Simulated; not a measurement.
# Cl8Br2Au2, r2SCAN: a self-consistent calculation at fixed positions

Program: an electronic-structure code (development build), plane waves with its own PAW datasets. The cell is a known structure type with other elements put in, at an estimated volume. It was generated, and needn't be a real material.

## Input

Lengths are in Å, energies in eV and positions fractional. Keys for the starting density, mixing and convergence are left out.

```yaml
crystal:
  lattice:
    - [0.0, 4.266325, 0.0]
    - [3.197903, -2.133163, 5.727997]
    - [10.558161, 2.133163, -5.727997]
  atoms:
    - { symbol: Cl, position: [0.3042, 0.1299, 0.1467] }
    - { symbol: Cl, position: [0.821, 0.3701, 0.3533] }
    - { symbol: Cl, position: [0.6958, 0.8701, 0.8533] }
    - { symbol: Cl, position: [0.179, 0.6299, 0.6467] }
    - { symbol: Cl, position: [0.2339, 0.3246, 0.9112] }
    - { symbol: Cl, position: [0.3205, 0.1754, 0.5888] }
    - { symbol: Cl, position: [0.7661, 0.6754, 0.0888] }
    - { symbol: Cl, position: [0.6795, 0.8246, 0.4112] }
    - { symbol: Br, position: [0.7415, 0.25, 0.75] }
    - { symbol: Br, position: [0.2585, 0.75, 0.25] }
    - { symbol: Au, position: [0.0, 0.0, 0.0] }
    - { symbol: Au, position: [0.5, 0.5, 0.5] }
kpoints:
  mp_grid: { grid: [5, 3, 2], shift: [0.0, 0.5, 0.0] }
magnetization:
  spin_polarized: false
scf:
  occupations: { method: gaussian, width: 0.0417 }
  lower_state_search: "off"
hamiltonian:
  pseudopotentials: { kind: paw }
  xc: r2scan
basis:
  ecutwfc: 500
```

## Result

- Free energy: -40580.3628 eV per cell, -3381.6969 eV per atom (its zero depends on the PAW datasets)
- Energy extrapolated to zero smearing: -40580.3520 eV per cell
- Valence electrons: 108
- k-points at the start of the run: 16
- Spin: not polarised

Electrons near each atom are the smooth valence density's integral over a sphere (radii in Å: Cl 1.28, Br 1.40, Au 1.40). The spheres may overlap, only waves up to 11 Å⁻¹ are summed, and the values aren't ionic charges.

| Atom | Electrons |
|---|---|
| Cl 1 | 6.12 |
| Cl 2 | 6.12 |
| Cl 3 | 6.12 |
| Cl 4 | 6.12 |
| Cl 5 | 6.09 |
| Cl 6 | 6.09 |
| Cl 7 | 6.09 |
| Cl 8 | 6.09 |
| Br 9 | 5.78 |
| Br 10 | 5.78 |
| Au 11 | 17.79 |
| Au 12 | 17.79 |

Long-wave Fourier components of the smooth valence density, as its integral over the cell times exp(-iG·r), in electrons:

| h k l | d, Å | Re | Im |
|---|---|---|---|
| 0 0 2 | 6.005 | 25.9 | 0.00 |
| 0 1 1 | 5.787 | 41.6 | 0.00 |
| 0 1 -1 | 5.728 | 25.0 | 0.00 |
| 1 0 1 | 4.003 | 28.8 | 0.00 |
| 1 -1 0 | 4.003 | 28.8 | 0.00 |
| 1 0 0 | 3.998 | -2.55 | 0.00 |
| 1 -1 1 | 3.998 | 2.55 | 0.00 |
| 1 0 2 | 3.625 | -15.7 | 0.00 |
| 1 -1 -1 | 3.625 | 15.7 | 0.00 |
| 1 0 -1 | 3.614 | 25.5 | 0.00 |
| 1 -1 2 | 3.614 | 25.5 | 0.00 |
| 0 1 3 | 3.436 | 19.0 | 0.00 |
| 0 1 -3 | 3.399 | 12.9 | 0.00 |
| 0 2 0 | 3.280 | 8.49 | 0.00 |

This state isn't known to be the ground state.
